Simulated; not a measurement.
# F6CoAg, PBE with spin-orbit coupling: a self-consistent calculation at fixed positions

Program: an electronic-structure code (development build), plane waves with its own PAW datasets. The cell is a known structure type with other elements put in, at an estimated volume. It was generated, and needn't be a real material.

## Input

Lengths are in Å, energies in eV and positions fractional. Keys for the starting density, mixing and convergence are left out.

```yaml
crystal:
  lattice:
    - [5.046617, 0.0, 0.0]
    - [-2.40618, 4.43717, 0.0]
    - [2.517421, 1.505995, 4.711574]
  atoms:
    - { symbol: F, position: [0.8566, 0.7161, 0.7236] }
    - { symbol: F, position: [0.1434, 0.2839, 0.2764] }
    - { symbol: Co, position: [0.0, 0.5, 0.5], spin: 3, spin_axis: [0.05879, 0.85966, -0.50748] }
    - { symbol: F, position: [0.5408, 0.1498, 0.7277] }
    - { symbol: F, position: [0.4592, 0.8502, 0.2723] }
    - { symbol: F, position: [0.1303, 0.3929, 0.7329] }
    - { symbol: F, position: [0.8697, 0.6071, 0.2671] }
    - { symbol: Ag, position: [0.0, 0.0, 0.0] }
kpoints:
  mp_grid: { grid: [5, 4, 4], shift: [0.0, 0.5, 0.5] }
magnetization:
  noncollinear: true
  spin_orbit: true
scf:
  occupations: { method: fermi_dirac }
hamiltonian:
  pseudopotentials: { kind: paw_fr }
  xc: pbe
basis:
  ecutwfc: 420
```

## Result

- Free energy: -17564.4480 eV per cell, -2195.5560 eV per atom (its zero depends on the PAW datasets)
- Energy extrapolated to zero smearing: -17564.3693 eV per cell
- Valence electrons: 78
- k-points at the start of the run: 40
- Spin: spinor wavefunctions
- Total spin moment of the cell: about (-1.8, 0.6, -0.5) μB

Electrons near each atom are the smooth valence density's integral over a sphere (radii in Å: F 0.96, Co 1.39, Ag 1.40). The spheres may overlap, only waves up to 11 Å⁻¹ are summed, and the values aren't ionic charges. The spin moments are the program's own, under a smooth weight round each atom that overlaps its neighbours', so an atom can show some of a neighbour's spin and they needn't add up to the total.

| Atom | Electrons | Spin moment (x, y, z), μB |
|---|---|---|
| F 1 | 6.66 | -0.16, 0.05, -0.04 |
| F 2 | 6.66 | -0.16, 0.05, -0.04 |
| Co 3 | 18.05 | -0.94, 0.23, -0.23 |
| F 4 | 6.66 | -0.13, 0.04, -0.04 |
| F 5 | 6.66 | -0.13, 0.04, -0.04 |
| F 6 | 6.67 | -0.14, 0.05, -0.04 |
| F 7 | 6.67 | -0.14, 0.05, -0.04 |
| Ag 8 | 17.94 | -0.34, 0.16, -0.10 |

Long-wave Fourier components of the smooth valence density, as its integral over the cell times exp(-iG·r), in electrons:

| h k l | d, Å | Re | Im |
|---|---|---|---|
| 0 0 1 | 4.712 | -4.11 | 0.00 |
| 0 1 0 | 4.226 | -4.03 | 0.00 |
| 1 0 1 | 4.226 | -3.23 | 0.00 |
| 1 -1 0 | 4.159 | -1.75 | 0.00 |
| 0 1 1 | 3.768 | 33.5 | 0.00 |
| 1 0 0 | 3.767 | 31.6 | 0.00 |
| 1 -1 1 | 3.678 | 32.2 | 0.00 |
| 0 1 -1 | 2.756 | 19.1 | 0.00 |
| 1 0 2 | 2.756 | 21.8 | 0.00 |
| 1 -1 -1 | 2.754 | 19.4 | 0.00 |
| 1 1 1 | 2.582 | 10.6 | 0.00 |
| 1 -2 0 | 2.523 | 8.52 | 0.00 |
| 2 -1 1 | 2.522 | 7.24 | 0.00 |
| 0 1 2 | 2.390 | 2.93 | 0.00 |

This state isn't known to be the ground state.
